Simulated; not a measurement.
# Ge3W, a composed functional: a self-consistent calculation at fixed positions

Program: an electronic-structure code (development build), plane waves with its own PAW datasets. The cell is a known structure type with other elements put in, then strained and with its atoms displaced. It was generated, and needn't be a real material.

## Input

Lengths are in Å, energies in eV and positions fractional. Keys for the starting density, mixing and convergence are left out.

```yaml
crystal:
  lattice:
    - [3.894085, -0.033235, -0.024654]
    - [-0.033235, 3.997065, 0.04073]
    - [-0.024654, 0.04073, 4.033756]
  atoms:
    - { symbol: Ge, position: [0.01404, 0.556433, 0.491176] }
    - { symbol: Ge, position: [0.502648, 0.997983, 0.519334] }
    - { symbol: Ge, position: [0.491702, 0.473472, 0.978025] }
    - { symbol: W, position: [0.001325, 0.977107, 0.012382] }
kpoints:
  mp_grid: { grid: [5, 5, 5], shift: [0.0, 0.5, 0.5] }
magnetization:
  spin_polarized: false
scf:
  occupations: { method: fermi_dirac }
  lower_state_search: "off"
hamiltonian:
  pseudopotentials: { kind: paw }
  xc: { exchange: rpbe, correlation: lyp }
basis:
  ecutwfc: 420
```

## Result

- Free energy: -23282.3031 eV per cell, -5820.5758 eV per atom (its zero depends on the PAW datasets)
- Energy extrapolated to zero smearing: -23282.2386 eV per cell
- Valence electrons: 56
- k-points at the start of the run: 63
- Spin: not polarised

Electrons near each atom are the smooth valence density's integral over a sphere (radii in Å: Ge 1.40, W 1.40). The spheres may overlap, only waves up to 11 Å⁻¹ are summed, and the values aren't ionic charges.

| Atom | Electrons |
|---|---|
| Ge 1 | 13.16 |
| Ge 2 | 13.17 |
| Ge 3 | 13.10 |
| W 4 | 12.49 |

Long-wave Fourier components of the smooth valence density, as its integral over the cell times exp(-iG·r), in electrons:

| h k l | d, Å | Re | Im |
|---|---|---|---|
| 0 0 1 | 4.033 | -1.52 | 1.51 |
| 0 1 0 | 3.996 | -0.77 | 3.57 |
| 1 0 0 | 3.893 | -1.57 | -1.44 |
| 0 1 1 | 2.868 | -2.43 | -4.11 |
| 1 0 -1 | 2.818 | -2.46 | 3.60 |
| 1 -1 0 | 2.812 | -2.35 | -4.34 |
| 0 1 -1 | 2.810 | -3.43 | -3.71 |
| 1 0 1 | 2.784 | -2.51 | -3.32 |
| 1 1 0 | 2.766 | -1.99 | 6.96 |
| 1 -1 -1 | 2.332 | 29.3 | 0.02 |
| 1 1 1 | 2.287 | 28.1 | -0.94 |
| 1 -1 1 | 2.282 | 28.6 | 0.38 |
| 1 1 -1 | 2.275 | 28.0 | -1.20 |
| 0 0 2 | 2.017 | 25.3 | 0.44 |

This state isn't known to be the ground state.
